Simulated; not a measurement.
# Cs2Au2Te2, a composed functional: a self-consistent calculation at fixed positions

Program: an electronic-structure code (development build), plane waves with its own PAW datasets. The cell is a known structure type with other elements put in, at an estimated volume, with no exact symmetry. It was generated, and needn't be a real material.

## Input

Lengths are in Å, energies in eV and positions fractional. Keys for the starting density, mixing and convergence are left out.

```yaml
crystal:
  lattice:
    - [6.17785834, -0.13663114, -0.02360754]
    - [-0.11718451, 5.35455949, -0.00380541]
    - [-0.02726074, -0.00512328, 7.38504969]
  atoms:
    - { symbol: Cs, position: [0.2479, 0.497662, 0.719734] }
    - { symbol: Cs, position: [0.751558, 0.506638, 0.284706] }
    - { symbol: Au, position: [0.989548, 0.000616, 0.991225] }
    - { symbol: Au, position: [0.494519, 0.009097, 0.001265] }
    - { symbol: Te, position: [0.249262, 0.989966, 0.298949] }
    - { symbol: Te, position: [0.749749, 0.013258, 0.711614] }
kpoints:
  mp_grid: { grid: [3, 4, 3], shift: [0.0, 0.0, 0.0] }
magnetization:
  spin_polarized: false
scf:
  occupations: { method: fermi_dirac }
  lower_state_search: "off"
hamiltonian:
  pseudopotentials: { kind: paw }
  xc: { exchange: { slater: 0.26, b88: 0.74 }, correlation: pbesol }
basis:
  ecutwfc: 420
```

## Result

- Free energy: -51377.7075 eV per cell, -8562.9513 eV per atom (its zero depends on the PAW datasets)
- Energy extrapolated to zero smearing: -51377.7073 eV per cell
- Valence electrons: 88
- k-points at the start of the run: 19
- Spin: not polarised

Electrons near each atom are the smooth valence density's integral over a sphere (radii in Å: Cs 1.40, Au 1.40, Te 1.40). The spheres may overlap, only waves up to 11 Å⁻¹ are summed, and the values aren't ionic charges.

| Atom | Electrons |
|---|---|
| Cs 1 | 6.68 |
| Cs 2 | 6.68 |
| Au 3 | 17.85 |
| Au 4 | 17.82 |
| Te 5 | 14.11 |
| Te 6 | 14.19 |

Long-wave Fourier components of the smooth valence density, as the integral over the cell of the density times exp(-iG·r), in electrons:

| h k l | d, Å | Re | Im |
|---|---|---|---|
| 0 0 1 | 7.385 | 24.1 | 1.11 |
| 1 0 0 | 6.173 | 0.17 | 0.51 |
| 0 1 0 | 5.351 | 46.7 | -1.09 |
| 1 0 -1 | 4.754 | 13.6 | 0.23 |
| 1 0 1 | 4.719 | -13.7 | 2.06 |
| 0 1 -1 | 4.336 | 23.3 | -1.79 |
| 0 1 1 | 4.330 | 27.3 | -0.07 |
| 1 -1 0 | 4.134 | -1.50 | -0.34 |
| 1 1 0 | 3.958 | 1.32 | 1.19 |
| 0 0 2 | 3.692 | 0.56 | 2.79 |
| 1 -1 -1 | 3.613 | 29.2 | 0.06 |
| 1 -1 1 | 3.602 | -28.4 | 0.95 |
| 1 1 -1 | 3.497 | 27.5 | 0.83 |
| 1 1 1 | 3.480 | -28.2 | 2.97 |

This state isn't known to be the ground state.
